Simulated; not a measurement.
# ReHf, PBE: a self-consistent calculation at fixed positions

Program: an electronic-structure code (development build), plane waves with its own PAW datasets. The cell is a known structure type with other elements put in, then strained and with its atoms displaced. It was generated, and needn't be a real material.

## Input

Lengths are in Å, energies in eV and positions fractional. Keys for the starting density, mixing and convergence are left out.

```yaml
crystal:
  lattice:
    - [3.233742, 0.004574, -0.019628]
    - [0.004574, 3.225941, 0.042315]
    - [-0.019628, 0.042315, 3.242924]
  atoms:
    - { symbol: Re, position: [0.49807, 0.448967, 0.498171] }
    - { symbol: Hf, position: [0.028616, 0.983072, 0.982834] }
kpoints:
  mp_grid: { grid: [6, 6, 6], shift: [0.5, 0.0, 0.0] }
magnetization:
  spin_polarized: false
scf:
  occupations: { method: gaussian, width: 0.0594 }
  lower_state_search: "off"
hamiltonian:
  pseudopotentials: { kind: paw }
  xc: pbe
basis:
  ecutwfc: 420
```

## Result

- Free energy: -26589.8113 eV per cell, -13294.9057 eV per atom (its zero depends on the PAW datasets)
- Energy extrapolated to zero smearing: -26589.8091 eV per cell
- Valence electrons: 41
- k-points at the start of the run: 108
- Spin: not polarised

Electrons near each atom are the smooth valence density's integral over a sphere (radii in Å: Re 1.40, Hf 1.40). The spheres may overlap, only waves up to 11 Å⁻¹ are summed, and the values aren't ionic charges.

| Atom | Electrons |
|---|---|
| Re 1 | 13.83 |
| Hf 2 | 24.41 |

Long-wave Fourier components of the smooth valence density, as its integral over the cell times exp(-iG·r), in electrons:

| h k l | d, Å | Re | Im |
|---|---|---|---|
| 0 0 1 | 3.242 | 9.27 | 1.88 |
| 1 0 0 | 3.234 | 9.06 | -3.40 |
| 0 1 0 | 3.225 | 9.73 | -0.89 |
| 0 1 1 | 2.317 | 19.4 | 4.93 |
| 1 0 -1 | 2.304 | 19.3 | -3.98 |
| 1 1 0 | 2.287 | 19.4 | 0.85 |
| 1 -1 0 | 2.280 | 18.8 | -5.67 |
| 1 0 1 | 2.276 | 19.6 | -0.86 |
| 0 1 -1 | 2.257 | 19.1 | 1.69 |
| 1 -1 -1 | 1.889 | 6.64 | -3.08 |
| 1 1 1 | 1.878 | 7.49 | -0.94 |
| 1 1 -1 | 1.860 | 7.22 | -3.20 |
| 1 -1 1 | 1.842 | 7.13 | -0.83 |
| 0 0 2 | 1.621 | 11.6 | 1.99 |

This state isn't known to be the ground state.
